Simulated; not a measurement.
# Rb2S6Pt, a composed functional: a self-consistent calculation at fixed positions

Program: an electronic-structure code (development build), plane waves with its own PAW datasets. The cell is a known structure type with other elements put in, then strained and with its atoms displaced. It was generated, and needn't be a real material.

## Input

Lengths are in Å, energies in eV and positions fractional. Keys for the starting density, mixing and convergence are left out.

```yaml
crystal:
  lattice:
    - [0.004087, 4.897364, 4.888796]
    - [4.859585, 0.017106, 4.875777]
    - [4.835063, 4.859823, 0.041628]
  atoms:
    - { symbol: Rb, position: [0.204563, 0.241852, 0.251516] }
    - { symbol: Rb, position: [0.76546, 0.746298, 0.755768] }
    - { symbol: S, position: [0.233127, 0.218994, 0.787436] }
    - { symbol: S, position: [0.775215, 0.742746, 0.217539] }
    - { symbol: S, position: [0.768246, 0.233945, 0.209069] }
    - { symbol: S, position: [0.254053, 0.740236, 0.793894] }
    - { symbol: S, position: [0.21494, 0.800135, 0.216956] }
    - { symbol: S, position: [0.76997, 0.249041, 0.728857] }
    - { symbol: Pt, position: [0.006124, 0.034985, 0.008378] }
kpoints:
  mp_grid: { grid: [3, 3, 3], shift: [0.5, 0.5, 0.0] }
magnetization:
  spin_polarized: false
scf:
  occupations: { method: fermi_dirac, width: 0.0708 }
  lower_state_search: "off"
hamiltonian:
  pseudopotentials: { kind: paw }
  xc:
    exchange: { pbe: { weight: 1.0, kappa: 0.503, mu: 0.1488 } }
    correlation: { pbe: { weight: 1.0, beta: 0.034 } }
basis:
  ecutwfc: 420
```

## Result

- Free energy: -24238.2421 eV per cell, -2693.1380 eV per atom (its zero depends on the PAW datasets)
- Energy extrapolated to zero smearing: -24238.1540 eV per cell
- Valence electrons: 72
- k-points at the start of the run: 14
- Spin: not polarised

Electrons near each atom are the smooth valence density's integral over a sphere (radii in Å: Rb 1.40, S 1.32, Pt 1.40). The spheres may overlap, only waves up to 11 Å⁻¹ are summed, and the values aren't ionic charges.

| Atom | Electrons |
|---|---|
| Rb 1 | 7.49 |
| Rb 2 | 7.47 |
| S 3 | 5.63 |
| S 4 | 4.97 |
| S 5 | 5.77 |
| S 6 | 5.01 |
| S 7 | 5.54 |
| S 8 | 5.00 |
| Pt 9 | 18.14 |

Long-wave Fourier components of the smooth valence density, as its integral over the cell times exp(-iG·r), in electrons:

| h k l | d, Å | Re | Im |
|---|---|---|---|
| 1 1 1 | 5.635 | 14.1 | -4.91 |
| 1 0 0 | 5.628 | 21.1 | -0.31 |
| 0 1 0 | 5.608 | 17.4 | -3.45 |
| 0 0 1 | 5.571 | 20.2 | -0.77 |
| 1 0 1 | 4.870 | 10.6 | -5.10 |
| 1 1 0 | 4.861 | 10.3 | -6.97 |
| 0 1 1 | 4.845 | 9.97 | -3.62 |
| 2 1 1 | 3.460 | 13.8 | -3.75 |
| 1 -1 0 | 3.442 | 15.4 | 1.56 |
| 1 2 1 | 3.442 | 13.5 | -7.08 |
| 1 1 2 | 3.427 | 14.9 | -4.53 |
| 1 0 -1 | 3.422 | 15.6 | 0.95 |
| 0 1 -1 | 3.421 | 15.6 | 0.28 |
| 2 0 1 | 2.946 | 4.96 | -2.26 |

This state isn't known to be the ground state.
